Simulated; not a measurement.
# LaFe2Ge2, HSE06: a self-consistent calculation at fixed positions

Program: an electronic-structure code (development build), plane waves with its own PAW datasets. The cell is a known structure type with other elements put in, at an estimated volume. It was generated, and needn't be a real material.

## Input

Lengths are in Å, energies in eV and positions fractional. Keys for the starting density, mixing and convergence are left out.

```yaml
crystal:
  lattice:
    - [0.0, 4.246754, 0.0]
    - [4.246754, 0.0, 0.0]
    - [2.123377, 2.123377, -4.894214]
  atoms:
    - { symbol: La, position: [0.0, 0.0, 0.0] }
    - { symbol: Fe, position: [0.75, 0.25, 0.5], spin: 4.0 }
    - { symbol: Fe, position: [0.25, 0.75, 0.5], spin: -4.0 }
    - { symbol: Ge, position: [0.376, 0.376, 0.248] }
    - { symbol: Ge, position: [0.624, 0.624, 0.752] }
kpoints:
  mp_grid: { grid: [5, 5, 4], shift: [0, 0, 0] }
magnetization:
  spin_polarized: true
scf:
  occupations: { method: gaussian, width: 0.0333 }
hamiltonian:
  pseudopotentials: { kind: paw }
  xc: hse06
basis:
  ecutwfc: 420
```

## Result

- Free energy: -23806.4475 eV per cell, -4761.2895 eV per atom (its zero depends on the PAW datasets)
- Energy extrapolated to zero smearing: -23806.4469 eV per cell
- Valence electrons: 71
- k-points at the start of the run: 33
- Spin: collinear
- Total spin moment of the cell: about 0.0 μB

Electrons near each atom are the smooth valence density's integral over a sphere (radii in Å: La 1.40, Fe 1.40, Ge 1.40). The spheres may overlap, only waves up to 11 Å⁻¹ are summed, and the values aren't ionic charges. The spin moments are the program's own, from other spheres that don't overlap.

| Atom | Electrons | Spin moment, μB |
|---|---|---|
| La 1 | 8.23 | 0.00 |
| Fe 2 | 15.70 | 2.76 |
| Fe 3 | 15.70 | -2.76 |
| Ge 4 | 13.39 | 0.01 |
| Ge 5 | 13.39 | -0.01 |

Long-wave Fourier components of the smooth valence density, as its integral over the cell times exp(-iG·r), in electrons:

| h k l | d, Å | Re | Im |
|---|---|---|---|
| 0 0 1 | 4.894 | -20.3 | 0.00 |
| 0 1 0 | 3.896 | -9.89 | 0.00 |
| 0 1 1 | 3.896 | -9.89 | 0.00 |
| 1 0 0 | 3.896 | -9.99 | 0.00 |
| 1 0 1 | 3.896 | -9.99 | 0.00 |
| 1 1 1 | 3.003 | 0.46 | 0.00 |
| 1 -1 0 | 3.003 | 0.46 | 0.00 |
| 0 1 2 | 2.587 | 15.2 | 0.00 |
| 0 1 -1 | 2.587 | 15.2 | 0.00 |
| 1 0 2 | 2.587 | 15.3 | 0.00 |
| 1 0 -1 | 2.587 | 15.3 | 0.00 |
| 1 1 0 | 2.559 | 23.7 | 0.00 |
| 1 1 2 | 2.559 | 23.7 | 0.00 |
| 1 -1 1 | 2.559 | 23.7 | 0.00 |

This state isn't known to be the ground state.
